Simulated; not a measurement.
# AsCs2H4O8, r2SCAN: a self-consistent calculation at fixed positions

Program: an electronic-structure code (development build), plane waves with its own PAW datasets. The cell is a crystal's, with a point defect. It was generated, and needn't be a real material.

## Input

Lengths are in Å, energies in eV and positions fractional. Keys for the starting density, mixing and convergence are left out.

```yaml
crystal:
  lattice:
    - [0.007938, 5.621518, 3.971432]
    - [-0.038067, -5.604696, 3.9477]
    - [5.829844, 0.015447, -3.98161]
  atoms:
    - { symbol: As, position: [0.750933, 0.251546, 0.499511] }
    - { symbol: Cs, position: [0.488497, 0.488027, 0.002983] }
    - { symbol: Cs, position: [0.240484, 0.740916, 0.5031] }
    - { symbol: H, position: [0.008415, 0.650059, 0.920533] }
    - { symbol: H, position: [0.728651, 0.086959, 0.080471] }
    - { symbol: H, position: [0.838954, 0.974917, 0.583997] }
    - { symbol: H, position: [0.395557, 0.254926, 0.42289] }
    - { symbol: O, position: [0.215848, 0.274554, 0.239555] }
    - { symbol: O, position: [0.035779, 0.978215, 0.762919] }
    - { symbol: O, position: [0.727338, 0.285001, 0.259912] }
    - { symbol: O, position: [0.021274, 0.467278, 0.739844] }
    - { symbol: O, position: [0.027968, 0.788447, 0.057081] }
    - { symbol: O, position: [0.72921, 0.968746, 0.943142] }
    - { symbol: O, position: [0.718251, 0.980047, 0.44439] }
    - { symbol: O, position: [0.535855, 0.272676, 0.552606] }
kpoints:
  mp_grid: { grid: [3, 3, 3], shift: [0.5, 0.5, 0.5] }
magnetization:
  spin_polarized: false
scf:
  occupations: { method: fermi_dirac }
  lower_state_search: "off"
hamiltonian:
  pseudopotentials: { kind: paw }
  xc: r2scan
basis:
  ecutwfc: 500
```

## Result

- Free energy: -20834.9771 eV per cell, -1388.9985 eV per atom (its zero depends on the PAW datasets)
- Energy extrapolated to zero smearing: -20834.6813 eV per cell
- Valence electrons: 85
- k-points at the start of the run: 14
- Spin: not polarised

Electrons near each atom are the smooth valence density's integral over a sphere (radii in Å: As 1.40, Cs 1.40, H 0.66, O 0.95). The spheres may overlap, only waves up to 11 Å⁻¹ are summed, and the values aren't ionic charges.

| Atom | Electrons |
|---|---|
| As 1 | 16.50 |
| Cs 2 | 6.68 |
| Cs 3 | 6.67 |
| H 4 | 0.93 |
| H 5 | 0.92 |
| H 6 | 0.81 |
| H 7 | 0.91 |
| O 8 | 5.24 |
| O 9 | 5.25 |
| O 10 | 5.69 |
| O 11 | 5.71 |
| O 12 | 5.48 |
| O 13 | 5.48 |
| O 14 | 5.90 |
| O 15 | 5.95 |

Long-wave Fourier components of the smooth valence density, as its integral over the cell times exp(-iG·r), in electrons:

| h k l | d, Å | Re | Im |
|---|---|---|---|
| 0 0 1 | 5.814 | -12.7 | -0.12 |
| 0 1 -1 | 5.672 | 4.64 | 16.3 |
| 1 0 -1 | 5.667 | 3.60 | -17.4 |
| 1 0 0 | 5.660 | 4.29 | 16.4 |
| 0 1 0 | 5.620 | 3.68 | -17.1 |
| 1 -1 0 | 5.613 | -13.0 | -0.17 |
| 1 -1 1 | 4.055 | 22.2 | -0.09 |
| 1 -1 -1 | 4.022 | 22.3 | 0.23 |
| 1 1 -1 | 3.959 | -11.1 | 0.54 |
| 0 1 -2 | 3.340 | 6.71 | -2.88 |
| 1 0 -2 | 3.329 | -8.02 | 16.7 |
| 1 0 1 | 3.325 | 7.07 | -2.51 |
| 0 1 1 | 3.308 | -8.03 | 17.0 |
| 1 1 -2 | 3.284 | 17.6 | 19.3 |

This state isn't known to be the ground state.
